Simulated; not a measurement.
# NaHF2, PBE: a self-consistent calculation at fixed positions

Program: an electronic-structure code (development build), plane waves with its own PAW datasets. The cell is strained, with displaced atoms. It was generated, and needn't be a real material.

## Input

Lengths are in Å, energies in eV and positions fractional. Keys for the starting density, mixing and convergence are left out.

```yaml
crystal:
  lattice:
    - [1.165592, -3.163599, -0.016955]
    - [0.050438, 1.794778, -2.938775]
    - [3.918745, 3.203452, -0.045025]
  atoms:
    - { symbol: Na, position: [0.997682, 0.997825, 0.000344] }
    - { symbol: H, position: [0.483711, 0.508157, 0.495234] }
    - { symbol: F, position: [0.399223, 0.582148, 0.222773] }
    - { symbol: F, position: [0.583945, 0.40655, 0.767276] }
kpoints:
  mp_grid: { grid: [6, 6, 4], shift: [0.5, 0.5, 0.0] }
magnetization:
  spin_polarized: false
scf:
  occupations: { method: gaussian, width: 0.036 }
  lower_state_search: "off"
hamiltonian:
  pseudopotentials: { kind: paw }
  xc: pbe
basis:
  ecutwfc: 420
```

## Result

- Free energy: -3122.0806 eV per cell, -780.5202 eV per atom (its zero depends on the PAW datasets)
- Energy extrapolated to zero smearing: -3122.0806 eV per cell
- Valence electrons: 24
- k-points at the start of the run: 72
- Spin: not polarised

Electrons near each atom are the smooth valence density's integral over a sphere (radii in Å: Na 1.40, H 0.66, F 0.96). The spheres may overlap, only waves up to 11 Å⁻¹ are summed, and the values aren't ionic charges.

| Atom | Electrons |
|---|---|
| Na 1 | 8.53 |
| H 2 | 0.63 |
| F 3 | 6.73 |
| F 4 | 6.73 |

Long-wave Fourier components of the smooth valence density, as its integral over the cell times exp(-iG·r), in electrons:

| h k l | d, Å | Re | Im |
|---|---|---|---|
| 0 0 1 | 4.654 | 8.82 | 0.02 |
| 0 1 0 | 2.939 | -3.10 | -0.22 |
| 1 0 0 | 2.903 | -2.89 | -0.43 |
| 1 -1 -1 | 2.872 | -2.88 | 0.10 |
| 0 1 1 | 2.795 | 11.1 | 0.36 |
| 1 0 -1 | 2.709 | 11.2 | 0.23 |
| 1 -1 0 | 2.696 | 11.2 | 0.14 |
| 0 0 2 | 2.327 | -2.71 | -0.57 |
| 1 0 1 | 2.274 | 0.20 | -0.39 |
| 0 1 -1 | 2.260 | 0.39 | 0.05 |
| 1 -1 -2 | 2.252 | 0.22 | 0.32 |
| 0 1 2 | 2.074 | 13.2 | 0.83 |
| 1 0 -2 | 2.016 | 12.8 | 0.02 |
| 1 -1 1 | 2.015 | 12.8 | 0.32 |

This state isn't known to be the ground state.
